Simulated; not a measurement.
# Cr2Ag2Se10Rb2, r2SCAN: a self-consistent calculation at fixed positions

Program: an electronic-structure code (development build), plane waves with its own PAW datasets. The cell is a known structure type with other elements put in, at an estimated volume. It was generated, and needn't be a real material.

## Input

Lengths are in Å, energies in eV and positions fractional. Keys for the starting density, mixing and convergence are left out.

```yaml
crystal:
  lattice:
    - [6.324291, 0.0, 0.0]
    - [0.0, 7.349852, 0.0]
    - [-1.934527, 0.0, 8.887424]
  atoms:
    - { symbol: Cr, position: [0.5, 0.0, 0.5] }
    - { symbol: Cr, position: [0.5, 0.5, 0.5] }
    - { symbol: Ag, position: [0.1108, 0.25, 0.6099] }
    - { symbol: Ag, position: [0.8892, 0.75, 0.3901] }
    - { symbol: Se, position: [0.724, 0.25, 0.6359] }
    - { symbol: Se, position: [0.276, 0.75, 0.3641] }
    - { symbol: Se, position: [0.7088, 0.25, 0.8933] }
    - { symbol: Se, position: [0.2912, 0.75, 0.1067] }
    - { symbol: Se, position: [0.0432, 0.75, 0.6597] }
    - { symbol: Se, position: [0.9568, 0.25, 0.3403] }
    - { symbol: Se, position: [0.3115, 0.9874, 0.7129] }
    - { symbol: Se, position: [0.6885, 0.4874, 0.2871] }
    - { symbol: Se, position: [0.6885, 0.0126, 0.2871] }
    - { symbol: Se, position: [0.3115, 0.5126, 0.7129] }
    - { symbol: Rb, position: [0.2553, 0.25, 0.0493] }
    - { symbol: Rb, position: [0.7447, 0.75, 0.9507] }
kpoints:
  mp_grid: { grid: [3, 3, 2], shift: [0.0, 0.5, 0.5] }
magnetization:
  spin_polarized: false
scf:
  occupations: { method: methfessel_paxton, width: 0.1139 }
  lower_state_search: "off"
hamiltonian:
  pseudopotentials: { kind: paw }
  xc: r2scan
basis:
  ecutwfc: 500
```

## Result

- Free energy: -83312.2655 eV per cell, -5207.0166 eV per atom (its zero depends on the PAW datasets)
- Energy extrapolated to zero smearing: -83312.2672 eV per cell
- Valence electrons: 244
- k-points at the start of the run: 6
- Spin: not polarised

Electrons near each atom are the smooth valence density's integral over a sphere (radii in Å: Cr 1.40, Ag 1.40, Se 1.40, Rb 1.40). The spheres may overlap, only waves up to 11 Å⁻¹ are summed, and the values aren't ionic charges.

| Atom | Electrons |
|---|---|
| Cr 1 | 13.17 |
| Cr 2 | 13.17 |
| Ag 3 | 18.42 |
| Ag 4 | 18.42 |
| Se 5 | 15.19 |
| Se 6 | 15.19 |
| Se 7 | 14.99 |
| Se 8 | 14.99 |
| Se 9 | 15.10 |
| Se 10 | 15.10 |
| Se 11 | 15.14 |
| Se 12 | 15.14 |
| Se 13 | 15.14 |
| Se 14 | 15.14 |
| Rb 15 | 7.45 |
| Rb 16 | 7.45 |

Long-wave Fourier components of the smooth valence density, as its integral over the cell times exp(-iG·r), in electrons:

| h k l | d, Å | Re | Im |
|---|---|---|---|
| 0 0 1 | 8.887 | -65.2 | 0.00 |
| 1 0 0 | 6.180 | -5.46 | 0.00 |
| 1 0 -1 | 5.670 | -36.8 | 0.00 |
| 0 1 1 | 5.664 | 27.9 | 0.00 |
| 0 1 -1 | 5.664 | -27.9 | 0.00 |
| 1 1 0 | 4.730 | 30.8 | 0.00 |
| 1 -1 0 | 4.730 | -30.8 | 0.00 |
| 1 0 1 | 4.633 | 19.6 | 0.00 |
| 1 1 -1 | 4.489 | 14.2 | 0.00 |
| 1 -1 -1 | 4.489 | -14.2 | 0.00 |
| 0 0 2 | 4.444 | -17.0 | 0.00 |
| 1 0 -2 | 4.038 | 40.0 | 0.00 |
| 1 1 1 | 3.919 | -8.82 | 0.00 |
| 1 -1 1 | 3.919 | 8.82 | 0.00 |

This state isn't known to be the ground state.
